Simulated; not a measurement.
# TmO4Sb2Cl, PBE: a self-consistent calculation at fixed positions

Program: an electronic-structure code (development build), plane waves with its own PAW datasets. The cell is a known structure type with other elements put in, then strained and with its atoms displaced. It was generated, and needn't be a real material.

## Input

Lengths are in Å, energies in eV and positions fractional. Keys for the starting density, mixing and convergence are left out.

```yaml
crystal:
  lattice:
    - [3.636221, 0.107008, -0.126516]
    - [0.107008, 3.922581, 0.052325]
    - [-0.292369, 0.120919, 8.755904]
  atoms:
    - { symbol: Tm, position: [0.011616, 0.030107, 0.021899] }
    - { symbol: O, position: [0.487712, 0.05851, 0.833674] }
    - { symbol: O, position: [0.998138, 0.492933, 0.86092] }
    - { symbol: O, position: [0.486479, 0.987943, 0.145591] }
    - { symbol: O, position: [0.99638, 0.502765, 0.143322] }
    - { symbol: Sb, position: [0.525306, 0.529898, 0.719621] }
    - { symbol: Sb, position: [0.501789, 0.498726, 0.284228] }
    - { symbol: Cl, position: [0.976594, 0.993562, 0.503183] }
kpoints:
  mp_grid: { grid: [5, 5, 2], shift: [0.0, 0.0, 0.5] }
magnetization:
  spin_polarized: true
scf:
  occupations: { method: fermi_dirac, width: 0.0227 }
hamiltonian:
  pseudopotentials: { kind: paw }
  xc: pbe
basis:
  ecutwfc: 420
```

## Result

- Free energy: -29233.2860 eV per cell, -3654.1607 eV per atom (its zero depends on the PAW datasets)
- Energy extrapolated to zero smearing: -29233.2853 eV per cell
- Valence electrons: 84
- k-points at the start of the run: 25
- Spin: collinear
- Total spin moment of the cell: about 2.0 μB

Electrons near each atom are the smooth valence density's integral over a sphere (radii in Å: Tm 1.40, O 0.95, Sb 1.40, Cl 1.28). The spheres may overlap, only waves up to 11 Å⁻¹ are summed, and the values aren't ionic charges. The spin moments are the program's own, from other spheres that don't overlap.

| Atom | Electrons | Spin moment, μB |
|---|---|---|
| Tm 1 | 21.21 | 1.81 |
| O 2 | 5.66 | 0.06 |
| O 3 | 5.69 | 0.04 |
| O 4 | 5.77 | 0.03 |
| O 5 | 5.73 | 0.02 |
| Sb 6 | 13.03 | 0.00 |
| Sb 7 | 12.88 | 0.00 |
| Cl 8 | 6.18 | 0.00 |

Long-wave Fourier components of the smooth valence density, as its integral over the cell times exp(-iG·r), in electrons:

| h k l | d, Å | Re | Im |
|---|---|---|---|
| 0 0 1 | 8.738 | 23.2 | -2.35 |
| 0 0 2 | 4.369 | -3.48 | -5.20 |
| 0 1 0 | 3.916 | 1.22 | -2.88 |
| 1 0 0 | 3.626 | 1.72 | 0.46 |
| 0 1 1 | 3.615 | 15.3 | -6.46 |
| 0 1 -1 | 3.534 | 15.8 | -2.52 |
| 1 0 -1 | 3.434 | 18.8 | 0.16 |
| 1 0 1 | 3.269 | 15.5 | -4.93 |
| 0 1 2 | 2.961 | 34.4 | -8.81 |
| 0 0 3 | 2.913 | 4.21 | -7.72 |
| 1 0 -2 | 2.890 | 34.9 | 2.51 |
| 0 1 -2 | 2.873 | 29.9 | 2.02 |
| 1 1 0 | 2.741 | 16.4 | -5.80 |
| 1 0 2 | 2.700 | 33.2 | -5.57 |

This state isn't known to be the ground state. An open f shell has many self-consistent states, and a run often ends in a higher one.
